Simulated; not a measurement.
# Cu2Ir2Tb2, PBE: a self-consistent calculation at fixed positions

Program: an electronic-structure code (development build), plane waves with its own PAW datasets. The cell is a known structure type with other elements put in, at an estimated volume. It was generated, and needn't be a real material.

## Input

Lengths are in Å, energies in eV and positions fractional. Keys for the starting density, mixing and convergence are left out.

```yaml
crystal:
  lattice:
    - [4.08037247, 0.0, 0.0]
    - [-2.04018673, 3.53371118, 0.0]
    - [0.0, 0.0, 7.50860598]
  atoms:
    - { symbol: Cu, position: [0.3333, 0.6667, 0.25], spin: 1.0 }
    - { symbol: Cu, position: [0.6666, 0.3333, 0.75], spin: -1.0 }
    - { symbol: Ir, position: [0.3333, 0.6667, 0.75], spin: 1.0 }
    - { symbol: Ir, position: [0.6666, 0.3333, 0.25], spin: -1.0 }
    - { symbol: Tb, position: [0.0, 0.0, 0.0], spin: 6.0 }
    - { symbol: Tb, position: [0.0, 0.0, 0.5], spin: -6.0 }
kpoints:
  mp_grid: { grid: [5, 5, 3], shift: [0.0, 0.0, 0.0] }
magnetization:
  spin_polarized: true
scf:
  occupations: { method: fermi_dirac, width: 0.0145 }
hamiltonian:
  pseudopotentials: { kind: paw }
  xc: pbe
basis:
  ecutwfc: 420
```

## Result

- Free energy: -57010.4594 eV per cell, -9501.7432 eV per atom (its zero depends on the PAW datasets)
- Energy extrapolated to zero smearing: -57010.4552 eV per cell
- Valence electrons: 110
- k-points at the start of the run: 38
- Spin: collinear
- Total spin moment of the cell: about 0.0 μB

Electrons near each atom are the smooth valence density's integral over a sphere (radii in Å: Cu 1.40, Ir 1.40, Tb 1.40). The spheres may overlap, only waves up to 11 Å⁻¹ are summed, and the values aren't ionic charges. The spin moments are the program's own, from other spheres that don't overlap.

| Atom | Electrons | Spin moment, μB |
|---|---|---|
| Cu 1 | 19.12 | 0.00 |
| Cu 2 | 19.12 | 0.00 |
| Ir 3 | 16.18 | 0.00 |
| Ir 4 | 16.18 | 0.00 |
| Tb 5 | 16.81 | 5.90 |
| Tb 6 | 16.81 | -5.90 |

Long-wave Fourier components of the smooth valence density, as its integral over the cell times exp(-iG·r), in electrons:

| h k l | d, Å | Re | Im |
|---|---|---|---|
| 0 0 2 | 3.754 | -29.0 | 0.00 |
| 0 1 0 | 3.534 | -1.19 | 0.00 |
| 1 -1 0 | 3.534 | -1.20 | -0.01 |
| 1 0 0 | 3.534 | -1.20 | -0.01 |
| 0 1 1 | 3.197 | 7.54 | 0.00 |
| 0 1 -1 | 3.197 | -7.54 | 0.00 |
| 1 -1 1 | 3.197 | 7.54 | 0.00 |
| 1 -1 -1 | 3.197 | -7.54 | 0.00 |
| 1 0 1 | 3.197 | -7.54 | 0.00 |
| 1 0 -1 | 3.197 | 7.54 | 0.00 |
| 0 1 2 | 2.573 | 42.0 | 0.00 |
| 0 1 -2 | 2.573 | 42.0 | 0.00 |
| 1 -1 2 | 2.573 | 42.0 | 0.01 |
| 1 -1 -2 | 2.573 | 42.0 | 0.01 |

This state isn't known to be the ground state. An open f shell has many self-consistent states, and a run often ends in a higher one.
